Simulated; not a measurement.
# O8Cs4P2Li2, BLYP: a self-consistent calculation at fixed positions

Program: an electronic-structure code (development build), plane waves with its own PAW datasets. The cell is a known structure type with other elements put in, then strained and with its atoms displaced. It was generated, and needn't be a real material.

## Input

Lengths are in Å, energies in eV and positions fractional. Keys for the starting density, mixing and convergence are left out.

```yaml
crystal:
  lattice:
    - [6.050112, 0.001782, 0.000794]
    - [3.023228, -6.17889, 0.05797]
    - [-0.001091, 0.07715, -8.256732]
  atoms:
    - { symbol: O, position: [0.377325, 0.268097, 0.367574] }
    - { symbol: O, position: [0.637842, 0.72492, 0.876486] }
    - { symbol: Cs, position: [0.395029, 0.214043, 0.001473] }
    - { symbol: Cs, position: [0.592048, 0.79165, 0.501229] }
    - { symbol: O, position: [0.164593, 0.654438, 0.51112] }
    - { symbol: O, position: [0.830973, 0.342091, 0.009538] }
    - { symbol: P, position: [0.295616, 0.395032, 0.560073] }
    - { symbol: P, position: [0.688003, 0.607838, 0.053859] }
    - { symbol: Li, position: [0.805326, 0.402328, 0.768458] }
    - { symbol: Li, position: [0.203458, 0.585995, 0.269643] }
    - { symbol: O, position: [0.103273, 0.310299, 0.661055] }
    - { symbol: O, position: [0.884849, 0.686905, 0.156208] }
    - { symbol: O, position: [0.579415, 0.316005, 0.651093] }
    - { symbol: O, position: [0.428063, 0.67685, 0.148118] }
    - { symbol: Cs, position: [0.924042, 0.136083, 0.350491] }
    - { symbol: Cs, position: [0.061405, 0.875512, 0.848257] }
kpoints:
  mp_grid: { grid: [4, 3, 2], shift: [0.0, 0.5, 0.5] }
magnetization:
  spin_polarized: false
scf:
  occupations: { method: fermi_dirac, width: 0.0818 }
  lower_state_search: "off"
hamiltonian:
  pseudopotentials: { kind: paw }
  xc: blyp
basis:
  ecutwfc: 420
```

## Result

- Free energy: -29256.0758 eV per cell, -1828.5047 eV per atom (its zero depends on the PAW datasets)
- Energy extrapolated to zero smearing: -29256.0758 eV per cell
- Valence electrons: 100
- k-points at the start of the run: 12
- Spin: not polarised

Electrons near each atom are the smooth valence density's integral over a sphere (radii in Å: O 0.95, Cs 1.40, P 1.39, Li 1.40). The spheres may overlap, only waves up to 11 Å⁻¹ are summed, and the values aren't ionic charges.

| Atom | Electrons |
|---|---|
| O 1 | 5.66 |
| O 2 | 5.76 |
| Cs 3 | 6.70 |
| Cs 4 | 6.70 |
| O 5 | 5.74 |
| O 6 | 5.74 |
| P 7 | 6.70 |
| P 8 | 7.47 |
| Li 9 | 3.55 |
| Li 10 | 3.28 |
| O 11 | 5.68 |
| O 12 | 5.68 |
| O 13 | 5.67 |
| O 14 | 5.77 |
| Cs 15 | 6.70 |
| Cs 16 | 6.70 |

Long-wave Fourier components of the smooth valence density, as its integral over the cell times exp(-iG·r), in electrons:

| h k l | d, Å | Re | Im |
|---|---|---|---|
| 0 0 1 | 8.256 | 0.47 | 0.17 |
| 0 1 0 | 6.179 | -14.8 | -0.77 |
| 1 0 0 | 5.435 | -2.98 | 1.02 |
| 1 1 0 | 5.433 | -2.08 | -0.35 |
| 0 1 -1 | 4.992 | -5.58 | 6.69 |
| 0 1 1 | 4.903 | 4.74 | 7.25 |
| 1 0 1 | 4.556 | -2.30 | 13.6 |
| 1 1 -1 | 4.556 | -4.02 | -13.1 |
| 1 0 -1 | 4.523 | 2.11 | 11.3 |
| 1 1 1 | 4.521 | 3.47 | -12.8 |
| 0 0 2 | 4.128 | 8.77 | -3.72 |
| 0 1 -2 | 3.462 | -1.77 | -11.9 |
| 1 -1 0 | 3.406 | 5.91 | 0.25 |
| 1 2 0 | 3.404 | 6.00 | -0.49 |

This state isn't known to be the ground state.
